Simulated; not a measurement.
# HfLi2F6, PBE: a self-consistent calculation at fixed positions

Program: an electronic-structure code (development build), plane waves with its own PAW datasets. The cell is strained, with displaced atoms. It was generated, and needn't be a real material.

## Input

Lengths are in Å, energies in eV and positions fractional. Keys for the starting density, mixing and convergence are left out.

```yaml
crystal:
  lattice:
    - [2.484986, 4.352737, 0.022224]
    - [-2.514702, 4.369894, 0.003145]
    - [0.017813, 0.013676, 4.679306]
  atoms:
    - { symbol: Hf, position: [0.009754, 0.997429, 0.989819] }
    - { symbol: Li, position: [0.347886, 0.329351, 0.492333] }
    - { symbol: Li, position: [0.656516, 0.667133, 0.491171] }
    - { symbol: F, position: [0.98439, 0.330278, 0.245206] }
    - { symbol: F, position: [0.666883, 0.994654, 0.272246] }
    - { symbol: F, position: [0.332839, 0.667985, 0.255917] }
    - { symbol: F, position: [0.67876, 0.326121, 0.724828] }
    - { symbol: F, position: [0.325386, 0.9944, 0.732181] }
    - { symbol: F, position: [0.998821, 0.66299, 0.738776] }
kpoints:
  mp_grid: { grid: [4, 4, 4], shift: [0.0, 0.5, 0.0] }
magnetization:
  spin_polarized: false
scf:
  occupations: { method: fermi_dirac }
  lower_state_search: "off"
hamiltonian:
  pseudopotentials: { kind: paw }
  xc: pbe
basis:
  ecutwfc: 420
```

## Result

- Free energy: -20995.0277 eV per cell, -2332.7809 eV per atom (its zero depends on the PAW datasets)
- Energy extrapolated to zero smearing: -20995.0277 eV per cell
- Valence electrons: 74
- k-points at the start of the run: 32
- Spin: not polarised

Electrons near each atom are the smooth valence density's integral over a sphere (radii in Å: Hf 1.40, Li 1.40, F 0.96). The spheres may overlap, only waves up to 11 Å⁻¹ are summed, and the values aren't ionic charges.

| Atom | Electrons |
|---|---|
| Hf 1 | 24.19 |
| Li 2 | 3.44 |
| Li 3 | 3.60 |
| F 4 | 6.75 |
| F 5 | 6.73 |
| F 6 | 6.75 |
| F 7 | 6.74 |
| F 8 | 6.76 |
| F 9 | 6.73 |

Long-wave Fourier components of the smooth valence density, as its integral over the cell times exp(-iG·r), in electrons:

| h k l | d, Å | Re | Im |
|---|---|---|---|
| 0 0 1 | 4.679 | 13.5 | 1.03 |
| 1 1 0 | 4.361 | 19.5 | -1.90 |
| 0 1 0 | 4.350 | 18.8 | 0.51 |
| 1 0 0 | 4.325 | 18.8 | -0.45 |
| 1 1 1 | 3.200 | 19.3 | -0.39 |
| 0 1 -1 | 3.192 | 18.8 | -0.86 |
| 1 0 1 | 3.191 | 21.4 | 0.06 |
| 1 1 -1 | 3.181 | 19.2 | -2.41 |
| 0 1 1 | 3.180 | 19.0 | 1.61 |
| 1 0 -1 | 3.161 | 20.3 | -3.78 |
| 1 2 0 | 2.521 | 3.93 | -1.37 |
| 2 1 0 | 2.506 | 4.63 | -2.43 |
| 1 -1 0 | 2.500 | 3.09 | -1.08 |
| 0 0 2 | 2.340 | -9.88 | 0.40 |

This state isn't known to be the ground state.
